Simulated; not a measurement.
# H10Zr2KTe2La, PBE: a self-consistent calculation at fixed positions

Program: an electronic-structure code (development build), plane waves with its own PAW datasets. The cell is a stack of two films. It was generated, and needn't be a real material.

## Input

Lengths are in Å, energies in eV and positions fractional. Keys for the starting density, mixing and convergence are left out.

```yaml
crystal:
  lattice:
    - [8.596938, 0.024982, 0.022173]
    - [0.015363, 5.310908, -0.007045]
    - [0.015572, -0.008046, 6.029992]
  atoms:
    - { symbol: H, position: [0.110561, 0.043619, 0.255658] }
    - { symbol: H, position: [0.604934, 0.730831, 0.258574] }
    - { symbol: H, position: [0.93078, 0.123441, 0.025164] }
    - { symbol: H, position: [0.435688, 0.907112, 0.131195] }
    - { symbol: H, position: [0.80261, 0.90825, 0.138733] }
    - { symbol: H, position: [0.301033, 0.127174, 0.038357] }
    - { symbol: Zr, position: [0.134961, 0.753782, 0.289489] }
    - { symbol: Zr, position: [0.607993, 0.046591, 0.249439] }
    - { symbol: H, position: [0.215151, 0.436285, 0.313295] }
    - { symbol: H, position: [0.695671, 0.305355, 0.196207] }
    - { symbol: H, position: [0.521778, 0.289438, 0.170325] }
    - { symbol: H, position: [0.01237, 0.496693, 0.337457] }
    - { symbol: K, position: [0.425206, 0.930504, 0.583761] }
    - { symbol: Te, position: [0.638807, 0.458861, 0.838495] }
    - { symbol: Te, position: [0.069698, 0.937139, 0.818379] }
    - { symbol: La, position: [0.929808, 0.455753, 0.585581] }
kpoints:
  mp_grid: { grid: [2, 4, 3], shift: [0.5, 0.0, 0.5] }
magnetization:
  spin_polarized: false
scf:
  occupations: { method: fermi_dirac }
  lower_state_search: "off"
hamiltonian:
  pseudopotentials: { kind: paw }
  xc: pbe
basis:
  ecutwfc: 420
```

## Result

- Free energy: -30262.4721 eV per cell, -1891.4045 eV per atom (its zero depends on the PAW datasets)
- Energy extrapolated to zero smearing: -30262.3421 eV per cell
- Valence electrons: 86
- k-points at the start of the run: 12
- Spin: not polarised

Electrons near each atom are the smooth valence density's integral over a sphere (radii in Å: H 0.66, Zr 1.40, K 1.40, Te 1.40, La 1.40). The spheres may overlap, only waves up to 11 Å⁻¹ are summed, and the values aren't ionic charges.

| Atom | Electrons |
|---|---|
| H 1 | 0.80 |
| H 2 | 0.71 |
| H 3 | 0.50 |
| H 4 | 0.65 |
| H 5 | 0.62 |
| H 6 | 0.45 |
| Zr 7 | 10.34 |
| Zr 8 | 10.73 |
| H 9 | 0.66 |
| H 10 | 0.76 |
| H 11 | 0.78 |
| H 12 | 0.90 |
| K 13 | 7.91 |
| Te 14 | 14.08 |
| Te 15 | 14.15 |
| La 16 | 8.47 |

Long-wave Fourier components of the smooth valence density, as its integral over the cell times exp(-iG·r), in electrons:

| h k l | d, Å | Re | Im |
|---|---|---|---|
| 1 0 0 | 8.597 | 3.69 | 4.22 |
| 0 0 1 | 6.030 | 0.04 | 5.81 |
| 0 1 0 | 5.311 | 8.56 | 7.37 |
| 1 0 1 | 4.949 | -6.46 | 10.8 |
| 1 0 -1 | 4.925 | 1.72 | -0.17 |
| 1 1 0 | 4.530 | 14.2 | -5.29 |
| 1 -1 0 | 4.506 | -12.7 | -23.6 |
| 2 0 0 | 4.298 | 14.6 | -27.9 |
| 0 1 -1 | 3.991 | -1.11 | 4.05 |
| 0 1 1 | 3.980 | 3.75 | -11.1 |
| 1 1 1 | 3.623 | 35.1 | 15.0 |
| 1 1 -1 | 3.621 | -5.12 | -11.2 |
| 1 -1 1 | 3.618 | 31.5 | 9.38 |
| 1 -1 -1 | 3.601 | 2.06 | -23.2 |

This state isn't known to be the ground state.
